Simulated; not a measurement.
# Li3PrAs2, PBE: a self-consistent calculation at fixed positions

Program: an electronic-structure code (development build), plane waves with its own PAW datasets. The cell is a known structure type with other elements put in, then strained and with its atoms displaced. It was generated, and needn't be a real material.

## Input

Lengths are in Å, energies in eV and positions fractional. Keys for the starting density, mixing and convergence are left out.

```yaml
crystal:
  lattice:
    - [2.149837, 3.767829, -0.00377]
    - [-2.251342, 3.826432, 0.071125]
    - [-0.11931, 0.061949, 7.108517]
  atoms:
    - { symbol: Li, position: [0.368311, 0.319035, 0.622534] }
    - { symbol: Li, position: [0.630069, 0.679052, 0.352654] }
    - { symbol: Li, position: [0.983802, 0.972183, 0.512952] }
    - { symbol: Pr, position: [0.97929, 0.054538, 0.010589] }
    - { symbol: As, position: [0.30366, 0.368909, 0.261281] }
    - { symbol: As, position: [0.620049, 0.720346, 0.752892] }
kpoints:
  mp_grid: { grid: [5, 5, 3], shift: [0.5, 0.5, 0.5] }
magnetization:
  spin_polarized: false
scf:
  occupations: { method: fermi_dirac }
  lower_state_search: "off"
hamiltonian:
  pseudopotentials: { kind: paw }
  xc: pbe
basis:
  ecutwfc: 420
```

## Result

- Free energy: -17265.9362 eV per cell, -2877.6560 eV per atom (its zero depends on the PAW datasets)
- Energy extrapolated to zero smearing: -17265.6737 eV per cell
- Valence electrons: 52
- k-points at the start of the run: 38
- Spin: not polarised

Electrons near each atom are the smooth valence density's integral over a sphere (radii in Å: Li 1.40, Pr 1.40, As 1.40). The spheres may overlap, only waves up to 11 Å⁻¹ are summed, and the values aren't ionic charges.

| Atom | Electrons |
|---|---|
| Li 1 | 2.87 |
| Li 2 | 2.83 |
| Li 3 | 2.59 |
| Pr 4 | 10.35 |
| As 5 | 14.13 |
| As 6 | 14.08 |

Long-wave Fourier components of the smooth valence density, as its integral over the cell times exp(-iG·r), in electrons:

| h k l | d, Å | Re | Im |
|---|---|---|---|
| 0 0 1 | 7.105 | 3.99 | -0.73 |
| 0 1 0 | 3.850 | -2.83 | 0.76 |
| 1 1 0 | 3.796 | -4.05 | -0.53 |
| 1 0 0 | 3.763 | -5.82 | -1.87 |
| 0 0 2 | 3.552 | -14.0 | 0.67 |
| 0 1 1 | 3.440 | -10.4 | 3.70 |
| 1 1 1 | 3.372 | 21.6 | -3.97 |
| 1 0 -1 | 3.354 | 21.8 | 6.13 |
| 0 1 -1 | 3.332 | 21.7 | -6.73 |
| 1 1 -1 | 3.325 | -10.1 | -1.94 |
| 1 0 1 | 3.298 | -9.05 | -2.74 |
| 0 1 2 | 2.661 | 11.5 | -5.90 |
| 1 1 2 | 2.616 | 17.5 | -1.85 |
| 1 0 -2 | 2.610 | 17.4 | 4.16 |

This state isn't known to be the ground state.
